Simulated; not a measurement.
# Bi2Cl4Cu2S2, r2SCAN: a self-consistent calculation at fixed positions

Program: an electronic-structure code (development build), plane waves with its own PAW datasets. The cell is a slab in vacuum. It was generated, and needn't be a real material.

## Input

Lengths are in Å, energies in eV and positions fractional. Keys for the starting density, mixing and convergence are left out.

```yaml
crystal:
  lattice:
    - [8.466504, 0.0, 0.0]
    - [0.031614, -6.414309, 0.0]
    - [0.0, 0.0, 19.71949209]
  atoms:
    - { symbol: Bi, position: [0.795696, 0.419685, 0.43104559] }
    - { symbol: Bi, position: [0.24875, 0.689843, 0.51732729] }
    - { symbol: Cl, position: [0.438432, 0.29626, 0.4338259] }
    - { symbol: Cl, position: [0.91261, 0.753205, 0.49616903] }
    - { symbol: Cl, position: [0.568324, 0.773381, 0.48481524] }
    - { symbol: Cl, position: [0.07152, 0.337759, 0.44138625] }
    - { symbol: Cu, position: [0.501328, 0.14046, 0.55893716] }
    - { symbol: Cu, position: [0.00163, 0.113333, 0.55537513] }
    - { symbol: S, position: [0.736377, 0.270685, 0.55312255] }
    - { symbol: S, position: [0.218014, 0.037268, 0.56895442] }
kpoints:
  mp_grid: { grid: [2, 3, 1], shift: [0.5, 0.0, 0.0] }
magnetization:
  spin_polarized: false
scf:
  occupations: { method: fermi_dirac, width: 0.0475 }
  lower_state_search: "off"
hamiltonian:
  pseudopotentials: { kind: paw }
  xc: r2scan
efield:
  axis: 3
  dipole_correction: true
basis:
  ecutwfc: 500
```

## Result

- Free energy: -44233.1901 eV per cell, -4423.3190 eV per atom (its zero depends on the PAW datasets)
- Energy extrapolated to zero smearing: -44233.1862 eV per cell
- Valence electrons: 108
- k-points at the start of the run: 3
- Spin: not polarised

Electrons near each atom are the smooth valence density's integral over a sphere (radii in Å: Bi 1.40, Cl 1.28, Cu 1.40, S 1.32). The spheres may overlap, only waves up to 11 Å⁻¹ are summed, and the values aren't ionic charges.

| Atom | Electrons |
|---|---|
| Bi 1 | 12.64 |
| Bi 2 | 12.58 |
| Cl 3 | 6.17 |
| Cl 4 | 6.20 |
| Cl 5 | 6.14 |
| Cl 6 | 6.28 |
| Cu 7 | 18.31 |
| Cu 8 | 18.77 |
| S 9 | 5.33 |
| S 10 | 5.69 |

Long-wave Fourier components of the smooth valence density, as its integral over the cell times exp(-iG·r), in electrons:

| h k l | d, Å | Re | Im |
|---|---|---|---|
| 0 0 1 | 19.720 | -101 | 7.00 |
| 0 0 2 | 9.860 | 80.7 | -13.5 |
| 1 0 0 | 8.466 | 3.74 | 0.32 |
| 1 0 1 | 7.780 | 1.79 | -0.58 |
| 1 0 -1 | 7.780 | -8.94 | 0.90 |
| 0 0 3 | 6.573 | -53.0 | 18.8 |
| 1 0 2 | 6.423 | -6.31 | -0.18 |
| 1 0 -2 | 6.423 | 12.5 | -2.72 |
| 0 1 0 | 6.414 | 9.48 | -24.9 |
| 0 1 1 | 6.100 | -5.24 | 37.6 |
| 0 1 -1 | 6.100 | -12.6 | 5.31 |
| 0 1 2 | 5.377 | 0.12 | -40.7 |
| 0 1 -2 | 5.377 | 14.5 | 16.7 |
| 1 0 3 | 5.192 | 8.90 | 1.78 |

This state isn't known to be the ground state.
